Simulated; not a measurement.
# CoN6C6H3, r2SCAN: a self-consistent calculation at fixed positions

Program: an electronic-structure code (development build), plane waves with its own PAW datasets. The cell matches entry 4124086 of the Crystallography Open Database, at 1.038 times its volume per atom.

## Input

Lengths are in Å, energies in eV and positions fractional. Keys for the starting density, mixing and convergence are left out.

```yaml
crystal:
  lattice:
    - [6.493117, 0.0, 0.0]
    - [-3.246559, 5.623206, 0.0]
    - [0.0, 0.0, 5.79124]
  atoms:
    - { symbol: Co, position: [0.0, 0.0, 0.0] }
    - { symbol: "N", position: [0.37647, 0.0, 0.32137] }
    - { symbol: "N", position: [0.0, 0.37647, 0.32137] }
    - { symbol: "N", position: [0.62353, 0.62353, 0.32137] }
    - { symbol: "N", position: [0.0, 0.62353, 0.67863] }
    - { symbol: "N", position: [0.62353, 0.0, 0.67863] }
    - { symbol: "N", position: [0.37647, 0.37647, 0.67863] }
    - { symbol: C, position: [0.23758, 0.0, 0.19419] }
    - { symbol: C, position: [0.0, 0.23758, 0.19419] }
    - { symbol: C, position: [0.76242, 0.76242, 0.19419] }
    - { symbol: C, position: [0.0, 0.76242, 0.80581] }
    - { symbol: C, position: [0.76242, 0.0, 0.80581] }
    - { symbol: C, position: [0.23758, 0.23758, 0.80581] }
    - { symbol: H, position: [0.5, 0.0, 0.5] }
    - { symbol: H, position: [0.0, 0.5, 0.5] }
    - { symbol: H, position: [0.5, 0.5, 0.5] }
kpoints:
  mp_grid: { grid: [3, 3, 3], shift: [0.0, 0.0, 0.5] }
magnetization:
  spin_polarized: false
scf:
  occupations: { method: fermi_dirac, width: 0.0941 }
  lower_state_search: "off"
hamiltonian:
  pseudopotentials: { kind: paw }
  xc: r2scan
basis:
  ecutwfc: 500
```

## Result

- Free energy: -8993.3062 eV per cell, -562.0816 eV per atom (its zero depends on the PAW datasets)
- Energy extrapolated to zero smearing: -8993.3062 eV per cell
- Valence electrons: 74
- k-points at the start of the run: 7
- Spin: not polarised

Electrons near each atom are the smooth valence density's integral over a sphere (radii in Å: Co 1.39, N 1.02, C 1.06, H 0.66). The spheres may overlap, only waves up to 11 Å⁻¹ are summed, and the values aren't ionic charges.

| Atom | Electrons |
|---|---|
| Co 1 | 18.20 |
| N 2 | 5.38 |
| N 3 | 5.38 |
| N 4 | 5.38 |
| N 5 | 5.38 |
| N 6 | 5.38 |
| N 7 | 5.38 |
| C 8 | 4.58 |
| C 9 | 4.58 |
| C 10 | 4.58 |
| C 11 | 4.58 |
| C 12 | 4.58 |
| C 13 | 4.58 |
| H 14 | 0.65 |
| H 15 | 0.65 |
| H 16 | 0.65 |

Long-wave Fourier components of the smooth valence density, as its integral over the cell times exp(-iG·r), in electrons:

| h k l | d, Å | Re | Im |
|---|---|---|---|
| 0 0 1 | 5.791 | 8.35 | 0.00 |
| 0 1 0 | 5.623 | 18.5 | 0.00 |
| 1 0 0 | 5.623 | 18.5 | 0.00 |
| 1 -1 0 | 5.623 | 18.5 | 0.00 |
| 0 1 1 | 4.034 | 18.6 | 0.00 |
| 0 1 -1 | 4.034 | 18.6 | 0.00 |
| 1 0 1 | 4.034 | 18.6 | 0.00 |
| 1 0 -1 | 4.034 | 18.6 | 0.00 |
| 1 -1 1 | 4.034 | 18.6 | 0.00 |
| 1 -1 -1 | 4.034 | 18.6 | 0.00 |
| 1 1 0 | 3.247 | -1.47 | 0.00 |
| 2 -1 0 | 3.247 | -1.47 | 0.00 |
| 1 -2 0 | 3.247 | -1.47 | 0.00 |
| 0 0 2 | 2.896 | -8.26 | 0.00 |

This state isn't known to be the ground state.
